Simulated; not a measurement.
# Zr4O4S4, PBEsol: a self-consistent calculation at fixed positions

Program: an electronic-structure code (development build), plane waves with its own PAW datasets. The cell is strained, with displaced atoms. It was generated, and needn't be a real material.

## Input

Lengths are in Å, energies in eV and positions fractional. Keys for the starting density, mixing and convergence are left out.

```yaml
crystal:
  lattice:
    - [5.561073, -0.040982, -0.102529]
    - [-0.040982, 5.600958, -0.080221]
    - [-0.102529, -0.080221, 5.750759]
  atoms:
    - { symbol: Zr, position: [0.304154, 0.275641, 0.340104] }
    - { symbol: Zr, position: [0.184363, 0.656398, 0.760998] }
    - { symbol: Zr, position: [0.739195, 0.164276, 0.677711] }
    - { symbol: Zr, position: [0.696869, 0.787492, 0.182184] }
    - { symbol: O, position: [0.943411, 0.948779, 0.949327] }
    - { symbol: O, position: [0.576192, 0.098812, 0.397348] }
    - { symbol: O, position: [0.41821, 0.60185, 0.080193] }
    - { symbol: O, position: [0.056928, 0.413229, 0.555857] }
    - { symbol: S, position: [0.543487, 0.559655, 0.58198] }
    - { symbol: S, position: [0.939262, 0.491726, 0.059094] }
    - { symbol: S, position: [0.07575, 0.947699, 0.462363] }
    - { symbol: S, position: [0.398554, 0.101492, 0.9036] }
kpoints:
  mp_grid: { grid: [3, 3, 3], shift: [0.0, 0.5, 0.0] }
magnetization:
  spin_polarized: false
scf:
  occupations: { method: fermi_dirac }
  lower_state_search: "off"
hamiltonian:
  pseudopotentials: { kind: paw }
  xc: pbesol
basis:
  ecutwfc: 420
```

## Result

- Free energy: -22312.8184 eV per cell, -1859.4015 eV per atom (its zero depends on the PAW datasets)
- Energy extrapolated to zero smearing: -22312.8183 eV per cell
- Valence electrons: 96
- k-points at the start of the run: 14
- Spin: not polarised

Electrons near each atom are the smooth valence density's integral over a sphere (radii in Å: Zr 1.40, O 0.95, S 1.32). The spheres may overlap, only waves up to 11 Å⁻¹ are summed, and the values aren't ionic charges.

| Atom | Electrons |
|---|---|
| Zr 1 | 10.66 |
| Zr 2 | 10.56 |
| Zr 3 | 10.52 |
| Zr 4 | 10.45 |
| O 5 | 5.60 |
| O 6 | 5.96 |
| O 7 | 5.71 |
| O 8 | 5.81 |
| S 9 | 5.66 |
| S 10 | 5.64 |
| S 11 | 5.66 |
| S 12 | 5.48 |

Long-wave Fourier components of the smooth valence density, as the integral over the cell of the density times exp(-iG·r), in electrons:

| h k l | d, Å | Re | Im |
|---|---|---|---|
| 0 0 1 | 5.746 | -4.41 | 1.23 |
| 0 1 0 | 5.599 | -0.02 | -1.18 |
| 1 0 0 | 5.558 | -2.08 | -1.41 |
| 1 0 -1 | 4.070 | -0.59 | -6.63 |
| 0 1 -1 | 4.069 | -1.25 | 16.5 |
| 1 -1 0 | 3.975 | 0.27 | 8.36 |
| 0 1 1 | 3.954 | 0.69 | 13.9 |
| 1 0 1 | 3.924 | 3.00 | 12.0 |
| 1 1 0 | 3.914 | -2.41 | 15.3 |
| 1 1 -1 | 3.306 | 6.50 | -19.9 |
| 1 -1 -1 | 3.278 | 5.92 | 18.3 |
| 1 -1 1 | 3.260 | 4.80 | -17.5 |
| 1 1 1 | 3.168 | -2.64 | 14.1 |
| 0 0 2 | 2.873 | 1.68 | -2.92 |

This state isn't known to be the ground state.
